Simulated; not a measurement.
# ClBi2O4Yb, PBE: a self-consistent calculation at fixed positions

Program: an electronic-structure code (development build), plane waves with its own PAW datasets. The cell matches entry 1526506 of the Crystallography Open Database, at 0.991 times its volume per atom.

## Input

Lengths are in Å, energies in eV and positions fractional. Keys for the starting density, mixing and convergence are left out.

```yaml
crystal:
  lattice:
    - [3.815315, 0.0, 0.0]
    - [0.0, 3.815315, 0.0]
    - [0.0, 0.0, 8.828728]
  atoms:
    - { symbol: Cl, position: [0.0, 0.0, 0.5] }
    - { symbol: Bi, position: [0.5, 0.5, 0.7194] }
    - { symbol: Bi, position: [0.5, 0.5, 0.2806] }
    - { symbol: O, position: [0.5, 0.0, 0.847] }
    - { symbol: O, position: [0.0, 0.5, 0.847] }
    - { symbol: O, position: [0.5, 0.0, 0.153] }
    - { symbol: O, position: [0.0, 0.5, 0.153] }
    - { symbol: Yb, position: [0.0, 0.0, 0.0] }
kpoints:
  mp_grid: { grid: [5, 5, 2], shift: [0.0, 0.0, 0.0] }
magnetization:
  spin_polarized: false
scf:
  occupations: { method: fermi_dirac }
  lower_state_search: "off"
hamiltonian:
  pseudopotentials: { kind: paw }
  xc: pbe
basis:
  ecutwfc: 420
```

## Result

- Free energy: -41941.8645 eV per cell, -5242.7331 eV per atom (its zero depends on the PAW datasets)
- Energy extrapolated to zero smearing: -41941.7371 eV per cell
- Valence electrons: 85
- k-points at the start of the run: 12
- Spin: not polarised

Electrons near each atom are the smooth valence density's integral over a sphere (radii in Å: Cl 1.28, Bi 1.40, O 0.95, Yb 1.40). The spheres may overlap, only waves up to 11 Å⁻¹ are summed, and the values aren't ionic charges.

| Atom | Electrons |
|---|---|
| Cl 1 | 6.20 |
| Bi 2 | 12.78 |
| Bi 3 | 12.78 |
| O 4 | 5.71 |
| O 5 | 5.71 |
| O 6 | 5.71 |
| O 7 | 5.71 |
| Yb 8 | 22.11 |

Long-wave Fourier components of the smooth valence density, as its integral over the cell times exp(-iG·r), in electrons:

| h k l | d, Å | Re | Im |
|---|---|---|---|
| 0 0 1 | 8.829 | 24.3 | 0.00 |
| 0 0 2 | 4.414 | -2.37 | 0.00 |
| 0 1 0 | 3.815 | 3.86 | 0.00 |
| 1 0 0 | 3.815 | 3.86 | 0.00 |
| 0 1 1 | 3.502 | 17.1 | 0.00 |
| 0 1 -1 | 3.502 | 17.1 | 0.00 |
| 1 0 1 | 3.502 | 17.1 | 0.00 |
| 1 0 -1 | 3.502 | 17.1 | 0.00 |
| 0 0 3 | 2.943 | 3.90 | 0.00 |
| 0 1 2 | 2.887 | 33.3 | 0.00 |
| 0 1 -2 | 2.887 | 33.3 | 0.00 |
| 1 0 2 | 2.887 | 33.3 | 0.00 |
| 1 0 -2 | 2.887 | 33.3 | 0.00 |
| 1 1 0 | 2.698 | 15.4 | 0.00 |

This state isn't known to be the ground state.
